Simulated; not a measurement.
# Ba3In2O6, r2SCAN: a self-consistent calculation at fixed positions

Program: an electronic-structure code (development build), plane waves with its own PAW datasets. The cell is strained, with displaced atoms. It was generated, and needn't be a real material.

## Input

Lengths are in Å, energies in eV and positions fractional. Keys for the starting density, mixing and convergence are left out.

```yaml
crystal:
  lattice:
    - [-0.063551, 4.176607, -0.016246]
    - [4.148592, -0.063551, -0.00023]
    - [2.043116, 2.098638, -10.90457]
  atoms:
    - { symbol: Ba, position: [0.576295, 0.436702, 0.006813] }
    - { symbol: Ba, position: [0.287219, 0.3634, 0.37297] }
    - { symbol: Ba, position: [0.651044, 0.661721, 0.658862] }
    - { symbol: In, position: [0.166385, 0.090787, 0.781863] }
    - { symbol: In, position: [0.888195, 0.957726, 0.176688] }
    - { symbol: O, position: [0.598709, 0.125111, 0.822974] }
    - { symbol: O, position: [0.07675, 0.578979, 0.839209] }
    - { symbol: O, position: [0.388711, 0.920116, 0.176137] }
    - { symbol: O, position: [0.849809, 0.398163, 0.177522] }
    - { symbol: O, position: [0.175805, 0.272947, 0.584858] }
    - { symbol: O, position: [0.792198, 0.802436, 0.400456] }
kpoints:
  mp_grid: { grid: [5, 5, 2], shift: [0.5, 0.5, 0.5] }
magnetization:
  spin_polarized: false
scf:
  occupations: { method: fermi_dirac }
  lower_state_search: "off"
hamiltonian:
  pseudopotentials: { kind: paw }
  xc: r2scan
basis:
  ecutwfc: 500
```

## Result

- Free energy: -32535.5659 eV per cell, -2957.7787 eV per atom (its zero depends on the PAW datasets)
- Energy extrapolated to zero smearing: -32535.5497 eV per cell
- Valence electrons: 92
- k-points at the start of the run: 25
- Spin: not polarised

Electrons near each atom are the smooth valence density's integral over a sphere (radii in Å: Ba 1.40, In 1.40, O 0.95). The spheres may overlap, only waves up to 11 Å⁻¹ are summed, and the values aren't ionic charges.

| Atom | Electrons |
|---|---|
| Ba 1 | 7.51 |
| Ba 2 | 7.43 |
| Ba 3 | 7.42 |
| In 4 | 11.77 |
| In 5 | 11.95 |
| O 6 | 5.74 |
| O 7 | 5.70 |
| O 8 | 5.71 |
| O 9 | 5.80 |
| O 10 | 5.62 |
| O 11 | 5.54 |

Long-wave Fourier components of the smooth valence density, as its integral over the cell times exp(-iG·r), in electrons:

| h k l | d, Å | Re | Im |
|---|---|---|---|
| 0 0 1 | 10.896 | 6.72 | 0.93 |
| 0 0 2 | 5.448 | -20.5 | -3.12 |
| 1 0 1 | 4.106 | 10.1 | 3.19 |
| 1 0 0 | 4.095 | 5.66 | 1.49 |
| 0 1 1 | 4.074 | 9.61 | -4.08 |
| 0 1 0 | 4.074 | 5.73 | -6.20 |
| 0 0 3 | 3.632 | -19.1 | -7.03 |
| 1 0 2 | 3.632 | -1.20 | 1.21 |
| 1 0 -1 | 3.608 | -12.4 | 6.23 |
| 0 1 2 | 3.602 | -13.4 | -3.32 |
| 0 1 -1 | 3.601 | -3.82 | 0.74 |
| 1 0 3 | 3.027 | -12.5 | 1.34 |
| 0 1 3 | 3.005 | -14.6 | -2.81 |
| 0 1 -2 | 3.004 | -13.2 | 3.73 |

This state isn't known to be the ground state.
